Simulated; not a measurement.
# Au2Si2Nd, r2SCAN: a self-consistent calculation at fixed positions

Program: an electronic-structure code (development build), plane waves with its own PAW datasets. The cell is a slab in vacuum. It was generated, and needn't be a real material.

## Input

Lengths are in Å, energies in eV and positions fractional. Keys for the starting density, mixing and convergence are left out.

```yaml
crystal:
  lattice:
    - [4.355024, 0.0, 0.0]
    - [2.337976, -5.741772, 0.0]
    - [0.0, 0.0, 20.20619743]
  atoms:
    - { symbol: Au, position: [0.713413, 0.588072, 0.47404822] }
    - { symbol: Au, position: [0.088678, 0.793831, 0.57933698] }
    - { symbol: Si, position: [0.386618, 0.310126, 0.4956735] }
    - { symbol: Si, position: [0.494768, 0.951943, 0.53199552] }
    - { symbol: Nd, position: [0.934208, 0.006413, 0.42066302] }
kpoints:
  mp_grid: { grid: [5, 3, 1], shift: [0.0, 0.0, 0.0] }
magnetization:
  spin_polarized: false
scf:
  occupations: { method: gaussian, width: 0.0558 }
  lower_state_search: standard
hamiltonian:
  pseudopotentials: { kind: paw }
  xc: r2scan
efield:
  axis: 3
  dipole_correction: true
basis:
  ecutwfc: 500
```

## Result

- Free energy: -34945.4933 eV per cell, -6989.0987 eV per atom (its zero depends on the PAW datasets)
- Energy extrapolated to zero smearing: -34945.4644 eV per cell
- Valence electrons: 60
- k-points at the start of the run: 8
- Spin: not polarised

Electrons near each atom are the smooth valence density's integral over a sphere (radii in Å: Au 1.40, Si 1.40, Nd 1.40). The spheres may overlap, only waves up to 11 Å⁻¹ are summed, and the values aren't ionic charges.

| Atom | Electrons |
|---|---|
| Au 1 | 17.87 |
| Au 2 | 17.76 |
| Si 3 | 3.26 |
| Si 4 | 3.56 |
| Nd 5 | 11.50 |

Long-wave Fourier components of the smooth valence density, as its integral over the cell times exp(-iG·r), in electrons:

| h k l | d, Å | Re | Im |
|---|---|---|---|
| 0 0 1 | 20.206 | -54.8 | 0.14 |
| 0 0 2 | 10.103 | 41.1 | 0.12 |
| 0 0 3 | 6.735 | -23.2 | -1.20 |
| 0 1 0 | 5.742 | 2.84 | 22.2 |
| 0 1 1 | 5.523 | -7.56 | -20.0 |
| 0 1 -1 | 5.523 | 5.39 | -20.0 |
| 0 0 4 | 5.051 | 6.32 | 3.26 |
| 0 1 2 | 4.992 | 7.29 | 13.6 |
| 0 1 -2 | 4.992 | -14.3 | 14.8 |
| 0 1 3 | 4.370 | -2.46 | -4.45 |
| 0 1 -3 | 4.370 | 20.6 | -8.55 |
| 1 1 0 | 4.109 | 11.7 | 0.40 |
| 0 0 5 | 4.041 | 5.75 | -6.02 |
| 1 0 0 | 4.034 | 13.4 | 8.68 |

This state isn't known to be the ground state.
